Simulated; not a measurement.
# Au4Na8, r2SCAN: a self-consistent calculation at fixed positions

Program: an electronic-structure code (development build), plane waves with its own PAW datasets. The cell is a slab in vacuum. It was generated, and needn't be a real material.

## Input

Lengths are in Å, energies in eV and positions fractional. Keys for the starting density, mixing and convergence are left out.

```yaml
crystal:
  lattice:
    - [5.872707, 0.0, 0.0]
    - [2.50127, -5.017547, 0.0]
    - [0.0, 0.0, 25.71424081]
  atoms:
    - { symbol: Au, position: [0.047993, 0.903397, 0.43167606] }
    - { symbol: Au, position: [0.11488, 0.406877, 0.63564805] }
    - { symbol: Au, position: [0.033404, 0.411032, 0.43210662] }
    - { symbol: Au, position: [0.109856, 0.899721, 0.63369164] }
    - { symbol: Na, position: [0.538956, 0.422248, 0.39520865] }
    - { symbol: Na, position: [0.59999, 0.894435, 0.59516963] }
    - { symbol: Na, position: [0.196286, 0.080394, 0.33173701] }
    - { symbol: Na, position: [0.258788, 0.573795, 0.53294732] }
    - { symbol: Na, position: [0.559095, 0.91736, 0.46619338] }
    - { symbol: Na, position: [0.619141, 0.401388, 0.66944387] }
    - { symbol: Na, position: [0.81777, 0.768534, 0.33055613] }
    - { symbol: Na, position: [0.887457, 0.258642, 0.5339012] }
kpoints:
  mp_grid: { grid: [4, 4, 1], shift: [0.0, 0.0, 0.0] }
magnetization:
  spin_polarized: false
scf:
  occupations: { method: fermi_dirac }
  lower_state_search: "off"
hamiltonian:
  pseudopotentials: { kind: paw }
  xc: r2scan
efield:
  axis: 3
  dipole_correction: true
basis:
  ecutwfc: 500
```

## Result

- Free energy: -64564.9275 eV per cell, -5380.4106 eV per atom (its zero depends on the PAW datasets)
- Energy extrapolated to zero smearing: -64564.8801 eV per cell
- Valence electrons: 148
- k-points at the start of the run: 10
- Spin: not polarised

Electrons near each atom are the smooth valence density's integral over a sphere (radii in Å: Au 1.40, Na 1.40). The spheres may overlap, only waves up to 11 Å⁻¹ are summed, and the values aren't ionic charges.

| Atom | Electrons |
|---|---|
| Au 1 | 17.81 |
| Au 2 | 17.79 |
| Au 3 | 17.81 |
| Au 4 | 17.79 |
| Na 5 | 8.26 |
| Na 6 | 8.26 |
| Na 7 | 8.24 |
| Na 8 | 8.27 |
| Na 9 | 8.28 |
| Na 10 | 8.21 |
| Na 11 | 8.23 |
| Na 12 | 8.27 |

Long-wave Fourier components of the smooth valence density, as its integral over the cell times exp(-iG·r), in electrons:

| h k l | d, Å | Re | Im |
|---|---|---|---|
| 0 0 1 | 25.714 | -113 | 6.23 |
| 0 0 2 | 12.857 | 35.4 | -4.52 |
| 0 0 3 | 8.571 | 29.5 | -8.36 |
| 0 0 4 | 6.429 | -45.9 | 27.2 |
| 1 0 0 | 5.256 | 40.3 | -17.6 |
| 1 0 1 | 5.149 | -24.4 | 12.7 |
| 1 0 -1 | 5.149 | -38.8 | 14.2 |
| 0 0 5 | 5.143 | 23.0 | -39.9 |
| 0 1 0 | 5.018 | -0.81 | 1.39 |
| 0 1 1 | 4.925 | 4.90 | -9.06 |
| 0 1 -1 | 4.925 | -3.25 | 6.26 |
| 1 1 0 | 4.875 | 0.75 | -3.03 |
| 1 0 2 | 4.865 | 1.93 | -1.01 |
| 1 0 -2 | 4.865 | 20.6 | -5.40 |

This state isn't known to be the ground state.
